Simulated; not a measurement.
# LuK2B2O6, LDA: a self-consistent calculation at fixed positions

Program: an electronic-structure code (development build), plane waves with its own PAW datasets. The cell is a known structure type with other elements put in, at an estimated volume, with no exact symmetry. It was generated, and needn't be a real material.

## Input

Lengths are in Å, energies in eV and positions fractional. Keys for the starting density, mixing and convergence are left out.

```yaml
crystal:
  lattice:
    - [2.55659941, 4.74164347, -0.01229163]
    - [-2.73361851, 4.84384539, 0.00594187]
    - [0.03885246, -3.19921484, 6.07593937]
  atoms:
    - { symbol: Lu, position: [0.998827, 0.000837, 0.001148] }
    - { symbol: K, position: [0.213436, 0.208556, 0.628424] }
    - { symbol: K, position: [0.794342, 0.789813, 0.371303] }
    - { symbol: B, position: [0.406569, 0.404424, 0.211766] }
    - { symbol: B, position: [0.600151, 0.590804, 0.791086] }
    - { symbol: O, position: [0.249877, 0.249096, 0.209413] }
    - { symbol: O, position: [0.699881, 0.259582, 0.212005] }
    - { symbol: O, position: [0.260995, 0.705413, 0.214017] }
    - { symbol: O, position: [0.294797, 0.744428, 0.782491] }
    - { symbol: O, position: [0.747995, 0.747385, 0.788152] }
    - { symbol: O, position: [0.741921, 0.294523, 0.787423] }
kpoints:
  mp_grid: { grid: [4, 4, 3], shift: [0.5, 0.5, 0.0] }
magnetization:
  spin_polarized: false
scf:
  occupations: { method: cold, width: 0.1612 }
  lower_state_search: "off"
hamiltonian:
  pseudopotentials: { kind: paw }
  xc: lda
basis:
  ecutwfc: 420
```

## Result

- Free energy: -21128.3207 eV per cell, -1920.7564 eV per atom (its zero depends on the PAW datasets)
- Energy extrapolated to zero smearing: -21128.3279 eV per cell
- Valence electrons: 85
- k-points at the start of the run: 24
- Spin: not polarised

Electrons near each atom are the smooth valence density's integral over a sphere (radii in Å: Lu 1.40, K 1.40, B 1.15, O 0.95). The spheres may overlap, only waves up to 11 Å⁻¹ are summed, and the values aren't ionic charges.

| Atom | Electrons |
|---|---|
| Lu 1 | 23.34 |
| K 2 | 7.84 |
| K 3 | 7.84 |
| B 4 | 4.93 |
| B 5 | 4.90 |
| O 6 | 5.72 |
| O 7 | 5.85 |
| O 8 | 5.77 |
| O 9 | 5.80 |
| O 10 | 5.73 |
| O 11 | 5.79 |

Long-wave Fourier components of the smooth valence density, as its integral over the cell times exp(-iG·r), in electrons:

| h k l | d, Å | Re | Im |
|---|---|---|---|
| 0 0 1 | 6.074 | 20.9 | -0.13 |
| 1 1 -1 | 4.635 | 18.1 | 0.09 |
| 0 1 0 | 4.561 | 17.4 | -0.13 |
| 1 0 0 | 4.414 | 16.9 | 0.07 |
| 1 1 0 | 4.237 | 20.2 | 0.01 |
| 0 1 -1 | 4.171 | 19.8 | -0.30 |
| 1 0 -1 | 4.086 | 19.8 | 0.50 |
| 1 1 -2 | 3.304 | 11.5 | 0.47 |
| 0 1 1 | 3.281 | 11.5 | -0.47 |
| 1 0 1 | 3.211 | 11.3 | 0.21 |
| 0 0 2 | 3.037 | -9.59 | -0.55 |
| 1 1 1 | 2.898 | 34.2 | -0.30 |
| 0 1 -2 | 2.874 | 34.9 | 0.04 |
| 1 0 -2 | 2.855 | 35.3 | 0.08 |

This state isn't known to be the ground state.
